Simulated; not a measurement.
# Cs2Cl6Co2, r2SCAN: a self-consistent calculation at fixed positions

Program: an electronic-structure code (development build), plane waves with its own PAW datasets. The cell is a known structure type with other elements put in, then strained and with its atoms displaced. It was generated, and needn't be a real material.

## Input

Lengths are in Å, energies in eV and positions fractional. Keys for the starting density, mixing and convergence are left out.

```yaml
crystal:
  lattice:
    - [3.638903, 6.532677, 0.127389]
    - [-3.463739, 6.431546, 0.060539]
    - [0.055724, 0.090442, 6.169376]
  atoms:
    - { symbol: Cs, position: [0.329641, 0.331723, 0.758928] }
    - { symbol: Cs, position: [0.65613, 0.667547, 0.247464] }
    - { symbol: Cl, position: [0.143318, 0.165845, 0.250844] }
    - { symbol: Cl, position: [0.837252, 0.302868, 0.744514] }
    - { symbol: Cl, position: [0.692261, 0.156405, 0.241244] }
    - { symbol: Cl, position: [0.84782, 0.842675, 0.746763] }
    - { symbol: Cl, position: [0.152688, 0.682244, 0.262613] }
    - { symbol: Cl, position: [0.317062, 0.837687, 0.749683] }
    - { symbol: Co, position: [0.001594, 0.995837, 0.002549] }
    - { symbol: Co, position: [0.024917, 0.982232, 0.494479] }
kpoints:
  mp_grid: { grid: [3, 3, 3], shift: [0.0, 0.5, 0.0] }
magnetization:
  spin_polarized: false
scf:
  occupations: { method: fermi_dirac }
  lower_state_search: "off"
hamiltonian:
  pseudopotentials: { kind: paw }
  xc: r2scan
basis:
  ecutwfc: 500
```

## Result

- Free energy: -28148.5998 eV per cell, -2814.8600 eV per atom (its zero depends on the PAW datasets)
- Energy extrapolated to zero smearing: -28148.4227 eV per cell
- Valence electrons: 94
- k-points at the start of the run: 14
- Spin: not polarised

Electrons near each atom are the smooth valence density's integral over a sphere (radii in Å: Cs 1.40, Cl 1.28, Co 1.39). The spheres may overlap, only waves up to 11 Å⁻¹ are summed, and the values aren't ionic charges.

| Atom | Electrons |
|---|---|
| Cs 1 | 6.67 |
| Cs 2 | 6.67 |
| Cl 3 | 6.21 |
| Cl 4 | 6.21 |
| Cl 5 | 6.20 |
| Cl 6 | 6.20 |
| Cl 7 | 6.23 |
| Cl 8 | 6.22 |
| Co 9 | 16.13 |
| Co 10 | 16.19 |

Long-wave Fourier components of the smooth valence density, as its integral over the cell times exp(-iG·r), in electrons:

| h k l | d, Å | Re | Im |
|---|---|---|---|
| 1 1 0 | 6.478 | 34.2 | -0.28 |
| 1 0 0 | 6.299 | 33.3 | -2.30 |
| 0 0 1 | 6.167 | -0.03 | -0.76 |
| 0 1 0 | 6.156 | 32.8 | 1.85 |
| 1 1 1 | 4.532 | -2.23 | 0.41 |
| 1 0 1 | 4.474 | 0.97 | 1.25 |
| 1 1 -1 | 4.404 | 1.56 | 1.61 |
| 0 1 -1 | 4.361 | -0.92 | -1.71 |
| 0 1 1 | 4.353 | 1.36 | -2.13 |
| 1 0 -1 | 4.342 | -1.89 | 3.38 |
| 2 1 0 | 3.735 | 26.9 | -0.81 |
| 1 2 0 | 3.646 | 26.8 | 1.10 |
| 1 -1 0 | 3.550 | 25.9 | -2.73 |
| 2 1 1 | 3.245 | -0.52 | 1.90 |

This state isn't known to be the ground state.
